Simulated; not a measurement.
# Tb2Ni2, PBE: a self-consistent calculation at fixed positions

Program: an electronic-structure code (development build), plane waves with its own PAW datasets. The cell is a known structure type with other elements put in, at an estimated volume. It was generated, and needn't be a real material.

## Input

Lengths are in Å, energies in eV and positions fractional. Keys for the starting density, mixing and convergence are left out.

```yaml
crystal:
  lattice:
    - [3.29216141, 0.0, 0.0]
    - [-0.73586993, 5.27745938, 0.0]
    - [0.0, 0.0, 4.68782279]
  atoms:
    - { symbol: Tb, position: [0.5887, 0.2816, 0.25], spin: 6.0 }
    - { symbol: Tb, position: [0.4113, 0.7184, 0.75], spin: -6.0 }
    - { symbol: Ni, position: [0.0387, 0.1748, 0.75], spin: 2.0 }
    - { symbol: Ni, position: [0.9613, 0.8252, 0.25], spin: -2.0 }
kpoints:
  mp_grid: { grid: [6, 4, 4], shift: [0.5, 0.0, 0.0] }
magnetization:
  spin_polarized: true
scf:
  occupations: { method: fermi_dirac }
hamiltonian:
  pseudopotentials: { kind: paw }
  xc: pbe
basis:
  ecutwfc: 420
```

## Result

- Free energy: -31568.2141 eV per cell, -7892.0535 eV per atom (its zero depends on the PAW datasets)
- Energy extrapolated to zero smearing: -31568.0113 eV per cell
- Valence electrons: 74
- k-points at the start of the run: 36
- Spin: collinear
- Total spin moment of the cell: about 0.0 μB

Electrons near each atom are the smooth valence density's integral over a sphere (radii in Å: Tb 1.40, Ni 1.38). The spheres may overlap, only waves up to 11 Å⁻¹ are summed, and the values aren't ionic charges. The spin moments are the program's own, from other spheres that don't overlap.

| Atom | Electrons | Spin moment, μB |
|---|---|---|
| Tb 1 | 16.79 | 5.91 |
| Tb 2 | 16.79 | -5.91 |
| Ni 3 | 17.48 | 0.02 |
| Ni 4 | 17.48 | -0.02 |

Long-wave Fourier components of the smooth valence density, as the integral over the cell of the density times exp(-iG·r), in electrons:

| h k l | d, Å | Re | Im |
|---|---|---|---|
| 0 1 0 | 5.277 | 8.70 | 0.00 |
| 0 1 1 | 3.505 | 0.82 | 0.00 |
| 0 1 -1 | 3.505 | -0.82 | 0.00 |
| 1 0 0 | 3.261 | 6.78 | 0.00 |
| 1 -1 0 | 2.963 | 9.72 | 0.00 |
| 1 0 1 | 2.677 | 17.3 | 0.00 |
| 1 0 -1 | 2.677 | -17.3 | 0.00 |
| 0 2 0 | 2.639 | -34.0 | 0.00 |
| 1 1 0 | 2.617 | 19.8 | 0.00 |
| 1 -1 1 | 2.505 | -37.0 | 0.00 |
| 1 -1 -1 | 2.505 | 37.0 | 0.00 |
| 0 0 2 | 2.344 | -41.9 | 0.00 |
| 0 2 1 | 2.300 | 25.8 | 0.00 |
| 0 2 -1 | 2.300 | -25.8 | 0.00 |

This state isn't known to be the ground state. An open f shell has many self-consistent states, and a run often ends in a higher one.
